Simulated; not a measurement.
# F12K2Nb2, a composed functional +U: a self-consistent calculation at fixed positions

Program: an electronic-structure code (development build), plane waves with its own PAW datasets. The cell is strained, with displaced atoms. It was generated, and needn't be a real material.

## Input

Lengths are in Å, energies in eV and positions fractional. Keys for the starting density, mixing and convergence are left out.

```yaml
crystal:
  lattice:
    - [5.268661, 0.009423, -0.050485]
    - [0.009423, 5.166243, -0.050897]
    - [-0.097949, -0.098747, 10.149952]
  atoms:
    - { symbol: F, position: [0.283056, 0.12587, 0.100206] }
    - { symbol: F, position: [0.127337, 0.72663, 0.88736] }
    - { symbol: F, position: [0.712496, 0.858888, 0.107345] }
    - { symbol: F, position: [0.875508, 0.27091, 0.883299] }
    - { symbol: F, position: [0.7194, 0.129841, 0.611956] }
    - { symbol: F, position: [0.870921, 0.722322, 0.388388] }
    - { symbol: F, position: [0.287942, 0.872099, 0.60628] }
    - { symbol: F, position: [0.13228, 0.277916, 0.393688] }
    - { symbol: F, position: [0.290234, 0.710745, 0.247783] }
    - { symbol: F, position: [0.715505, 0.717231, 0.747772] }
    - { symbol: F, position: [0.712816, 0.289303, 0.247056] }
    - { symbol: F, position: [0.269334, 0.299646, 0.746948] }
    - { symbol: K, position: [0.505018, 0.506862, 0.004009] }
    - { symbol: K, position: [0.509491, 0.489946, 0.4979] }
    - { symbol: Nb, position: [0.007684, 0.004065, 0.253619] }
    - { symbol: Nb, position: [0.002176, 0.998721, 0.75257] }
kpoints:
  mp_grid: { grid: [4, 4, 2], shift: [0.5, 0.0, 0.0] }
magnetization:
  spin_polarized: false
scf:
  occupations: { method: fermi_dirac, width: 0.0704 }
  lower_state_search: "off"
hamiltonian:
  pseudopotentials: { kind: paw }
  xc: { exchange: b88, correlation: pbe }
  hubbard:
    projectors: all-electron-ortho-atomic
    sites: [{ species: Nb, l: d, u_eff: 1.0 }]
basis:
  ecutwfc: 420
```

## Result

- Free energy: -21944.5982 eV per cell, -1371.5374 eV per atom (its zero depends on the PAW datasets)
- Energy extrapolated to zero smearing: -21944.5982 eV per cell
- Valence electrons: 128
- k-points at the start of the run: 16
- Spin: not polarised

Electrons near each atom are the smooth valence density's integral over a sphere (radii in Å: F 0.96, K 1.40, Nb 1.40). The spheres may overlap, only waves up to 11 Å⁻¹ are summed, and the values aren't ionic charges.

| Atom | Electrons |
|---|---|
| F 1 | 6.61 |
| F 2 | 6.64 |
| F 3 | 6.62 |
| F 4 | 6.65 |
| F 5 | 6.64 |
| F 6 | 6.62 |
| F 7 | 6.62 |
| F 8 | 6.63 |
| F 9 | 6.63 |
| F 10 | 6.64 |
| F 11 | 6.63 |
| F 12 | 6.64 |
| K 13 | 7.88 |
| K 14 | 7.87 |
| Nb 15 | 10.71 |
| Nb 16 | 10.90 |

Eigenvalues of the Hubbard occupation matrices (for one spin):

- Nb 15 4d: 0.23 0.24 0.24 0.30 0.31
- Nb 16 4d: 0.23 0.24 0.25 0.29 0.31

Long-wave Fourier components of the smooth valence density, as its integral over the cell times exp(-iG·r), in electrons:

| h k l | d, Å | Re | Im |
|---|---|---|---|
| 0 0 1 | 10.147 | -0.12 | 0.47 |
| 1 0 0 | 5.268 | 12.1 | -0.15 |
| 0 1 0 | 5.165 | 12.1 | 0.26 |
| 0 0 2 | 5.074 | -20.7 | -0.07 |
| 1 0 -1 | 4.713 | -0.06 | -1.82 |
| 0 1 -1 | 4.640 | -0.13 | 0.30 |
| 1 0 1 | 4.639 | -0.31 | 1.43 |
| 0 1 1 | 4.567 | 0.71 | 1.85 |
| 1 1 0 | 3.694 | 21.9 | -1.82 |
| 1 0 -2 | 3.690 | -21.2 | -22.8 |
| 1 -1 0 | 3.682 | 22.9 | 0.33 |
| 0 1 -2 | 3.655 | -18.3 | 18.4 |
| 1 0 2 | 3.620 | -20.3 | 21.9 |
| 0 1 2 | 3.585 | -17.5 | -18.7 |

This state isn't known to be the ground state.
